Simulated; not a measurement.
# ZrInAu2, a composed functional: a self-consistent calculation at fixed positions

Program: an electronic-structure code (development build), plane waves with its own PAW datasets. The cell is strained, with displaced atoms. It was generated, and needn't be a real material.

## Input

Lengths are in Å, energies in eV and positions fractional. Keys for the starting density, mixing and convergence are left out.

```yaml
crystal:
  lattice:
    - [-0.0193, 3.392369, 3.397699]
    - [3.379747, -0.014623, 3.393022]
    - [3.370997, 3.378942, -0.005873]
  atoms:
    - { symbol: Zr, position: [0.482882, 0.522126, 0.546531] }
    - { symbol: In, position: [0.007702, 0.00113, 0.991415] }
    - { symbol: Au, position: [0.257028, 0.243591, 0.281422] }
    - { symbol: Au, position: [0.793788, 0.810467, 0.718136] }
kpoints:
  mp_grid: { grid: [5, 5, 5], shift: [0.5, 0.5, 0.5] }
magnetization:
  spin_polarized: false
scf:
  occupations: { method: fermi_dirac, width: 0.0383 }
  lower_state_search: "off"
hamiltonian:
  pseudopotentials: { kind: paw }
  xc: { exchange: { rpbe: 0.56, b88: 0.44 }, correlation: lda }
basis:
  ecutwfc: 420
```

## Result

- Free energy: -36442.7127 eV per cell, -9110.6782 eV per atom (its zero depends on the PAW datasets)
- Energy extrapolated to zero smearing: -36442.7100 eV per cell
- Valence electrons: 63
- k-points at the start of the run: 63
- Spin: not polarised

Electrons near each atom are the smooth valence density's integral over a sphere (radii in Å: Zr 1.40, In 1.40, Au 1.40). The spheres may overlap, only waves up to 11 Å⁻¹ are summed, and the values aren't ionic charges.

| Atom | Electrons |
|---|---|
| Zr 1 | 10.01 |
| In 2 | 11.60 |
| Au 3 | 18.03 |
| Au 4 | 18.06 |

Long-wave Fourier components of the smooth valence density, as its integral over the cell times exp(-iG·r), in electrons:

| h k l | d, Å | Re | Im |
|---|---|---|---|
| 1 0 0 | 3.931 | 4.83 | -1.83 |
| 0 1 0 | 3.924 | 7.47 | -0.01 |
| 0 0 1 | 3.910 | -3.70 | 2.72 |
| 1 1 1 | 3.901 | -1.41 | 3.57 |
| 1 1 0 | 3.398 | -8.18 | 7.32 |
| 1 0 1 | 3.393 | -10.6 | 2.88 |
| 0 1 1 | 3.385 | -11.1 | 1.89 |
| 1 -1 0 | 2.406 | 28.7 | 0.99 |
| 1 0 -1 | 2.402 | 27.4 | -1.75 |
| 0 1 -1 | 2.401 | 27.0 | -2.59 |
| 2 1 1 | 2.401 | 26.1 | -9.67 |
| 1 2 1 | 2.394 | 25.1 | -10.3 |
| 1 1 2 | 2.386 | 26.8 | -8.07 |
| 2 1 0 | 2.051 | -4.01 | 2.20 |

This state isn't known to be the ground state.
